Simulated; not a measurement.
# Sr2SbMnO6, a composed functional: a self-consistent calculation at fixed positions

Program: an electronic-structure code (development build), plane waves with its own PAW datasets. The cell is strained, with displaced atoms. It was generated, and needn't be a real material.

## Input

Lengths are in Å, energies in eV and positions fractional. Keys for the starting density, mixing and convergence are left out.

```yaml
crystal:
  lattice:
    - [0.028423, 5.383663, -0.020472]
    - [5.376129, 0.028423, 0.03459]
    - [2.677116, 2.720934, -3.942752]
  atoms:
    - { symbol: Sr, position: [0.2532, 0.77166, 0.48119] }
    - { symbol: Sr, position: [0.736086, 0.240836, 0.503134] }
    - { symbol: Sb, position: [0.997545, 0.035968, 0.979689] }
    - { symbol: Mn, position: [0.49016, 0.519934, 0.014238] }
    - { symbol: O, position: [0.754726, 0.778945, 0.447489] }
    - { symbol: O, position: [0.209527, 0.240154, 0.546629] }
    - { symbol: O, position: [0.242577, 0.27925, 0.951305] }
    - { symbol: O, position: [0.266098, 0.762004, 0.990265] }
    - { symbol: O, position: [0.78374, 0.782267, 0.951203] }
    - { symbol: O, position: [0.815744, 0.280443, 0.906181] }
kpoints:
  mp_grid: { grid: [4, 4, 5], shift: [0.0, 0.0, 0.0] }
magnetization:
  spin_polarized: false
scf:
  occupations: { method: gaussian, width: 0.0453 }
  lower_state_search: "off"
hamiltonian:
  pseudopotentials: { kind: paw }
  xc: { exchange: { rpbe: 0.73, pbe: 0.27 }, correlation: pbesol }
basis:
  ecutwfc: 420
```

## Result

- Free energy: -20938.4197 eV per cell, -2093.8420 eV per atom (its zero depends on the PAW datasets)
- Energy extrapolated to zero smearing: -20938.4110 eV per cell
- Valence electrons: 86
- k-points at the start of the run: 42
- Spin: not polarised

Electrons near each atom are the smooth valence density's integral over a sphere (radii in Å: Sr 1.40, Sb 1.40, Mn 1.40, O 0.95). The spheres may overlap, only waves up to 11 Å⁻¹ are summed, and the values aren't ionic charges.

| Atom | Electrons |
|---|---|
| Sr 1 | 8.12 |
| Sr 2 | 8.12 |
| Sb 3 | 16.25 |
| Mn 4 | 15.18 |
| O 5 | 5.82 |
| O 6 | 5.97 |
| O 7 | 5.91 |
| O 8 | 5.81 |
| O 9 | 5.84 |
| O 10 | 6.05 |

Long-wave Fourier components of the smooth valence density, as the integral over the cell of the density times exp(-iG·r), in electrons:

| h k l | d, Å | Re | Im |
|---|---|---|---|
| 0 1 0 | 4.471 | 0.75 | -1.07 |
| 1 0 1 | 4.464 | 0.54 | 2.39 |
| 1 0 0 | 4.433 | 2.67 | -0.96 |
| 0 1 1 | 4.418 | 3.00 | 1.81 |
| 0 0 1 | 3.950 | 19.4 | 5.84 |
| 1 1 1 | 3.824 | 20.2 | -3.41 |
| 1 -1 0 | 3.784 | 19.6 | 7.88 |
| 1 1 0 | 2.752 | 17.2 | -3.67 |
| 1 -1 1 | 2.752 | 16.9 | 5.07 |
| 1 1 2 | 2.742 | 17.7 | -2.69 |
| 1 -1 -1 | 2.713 | 18.6 | 4.41 |
| 2 0 1 | 2.692 | 17.4 | 5.01 |
| 0 2 1 | 2.688 | 16.3 | -6.70 |
| 0 1 -1 | 2.377 | -8.46 | -0.88 |

This state isn't known to be the ground state. Spin polarisation was switched off, and a magnetic state may lie much lower.
